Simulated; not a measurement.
# Cr2Cl4, r2SCAN +U: a self-consistent calculation at fixed positions

Program: an electronic-structure code (development build), plane waves with its own PAW datasets. The cell is strained, with displaced atoms. It was generated, and needn't be a real material.

## Input

Lengths are in Å, energies in eV and positions fractional. Keys for the starting density, mixing and convergence are left out.

```yaml
crystal:
  lattice:
    - [5.908852, -0.024595, -0.020253]
    - [-0.027271, 6.654652, 0.033087]
    - [-0.011825, 0.017423, 3.448281]
  atoms:
    - { symbol: Cr, position: [0.970257, 0.007575, 0.944409] }
    - { symbol: Cr, position: [0.468163, 0.459498, 0.520091] }
    - { symbol: Cl, position: [0.309275, 0.37997, 0.039823] }
    - { symbol: Cl, position: [0.730265, 0.617736, 0.93066] }
    - { symbol: Cl, position: [0.764003, 0.14903, 0.532149] }
    - { symbol: Cl, position: [0.218932, 0.88334, 0.440365] }
kpoints:
  mp_grid: { grid: [3, 3, 5], shift: [0.0, 0.5, 0.0] }
magnetization:
  spin_polarized: false
scf:
  occupations: { method: methfessel_paxton, width: 0.042 }
  lower_state_search: "off"
hamiltonian:
  pseudopotentials: { kind: paw }
  xc: r2scan
  hubbard:
    projectors: all-electron-ortho-atomic
    sites: [{ species: Cr, l: d, u_eff: 2.91 }]
basis:
  ecutwfc: 500
```

## Result

- Free energy: -11096.9085 eV per cell, -1849.4848 eV per atom (its zero depends on the PAW datasets)
- Energy extrapolated to zero smearing: -11096.9085 eV per cell
- Valence electrons: 56
- k-points at the start of the run: 23
- Spin: not polarised

Electrons near each atom are the smooth valence density's integral over a sphere (radii in Å: Cr 1.40, Cl 1.28). The spheres may overlap, only waves up to 11 Å⁻¹ are summed, and the values aren't ionic charges.

| Atom | Electrons |
|---|---|
| Cr 1 | 13.19 |
| Cr 2 | 13.79 |
| Cl 3 | 6.68 |
| Cl 4 | 6.27 |
| Cl 5 | 6.40 |
| Cl 6 | 6.27 |

Eigenvalues of the Hubbard occupation matrices (for one spin):

- Cr 1 3d: 0.07 0.08 0.22 0.98 0.99
- Cr 2 3d: 0.08 0.14 0.25 0.96 0.97

Long-wave Fourier components of the smooth valence density, as the integral over the cell of the density times exp(-iG·r), in electrons:

| h k l | d, Å | Re | Im |
|---|---|---|---|
| 0 1 0 | 6.654 | -0.46 | -4.58 |
| 1 0 0 | 5.909 | -1.21 | 0.30 |
| 1 -1 0 | 4.436 | 24.2 | -0.22 |
| 1 1 0 | 4.400 | 24.7 | 6.59 |
| 0 0 1 | 3.448 | -0.57 | 4.82 |
| 0 2 0 | 3.327 | 18.5 | 4.11 |
| 0 1 1 | 3.074 | 8.53 | 3.41 |
| 0 1 -1 | 3.049 | 8.00 | 1.28 |
| 1 0 -1 | 2.987 | 19.5 | 1.27 |
| 1 0 1 | 2.969 | 10.3 | 5.11 |
| 2 0 0 | 2.954 | 4.74 | 7.79 |
| 1 -2 0 | 2.909 | -13.1 | 4.61 |
| 1 2 0 | 2.889 | 14.9 | -6.87 |
| 1 -1 -1 | 2.738 | 8.55 | -2.08 |

This state isn't known to be the ground state. Spin polarisation was switched off, and a magnetic state may lie much lower.
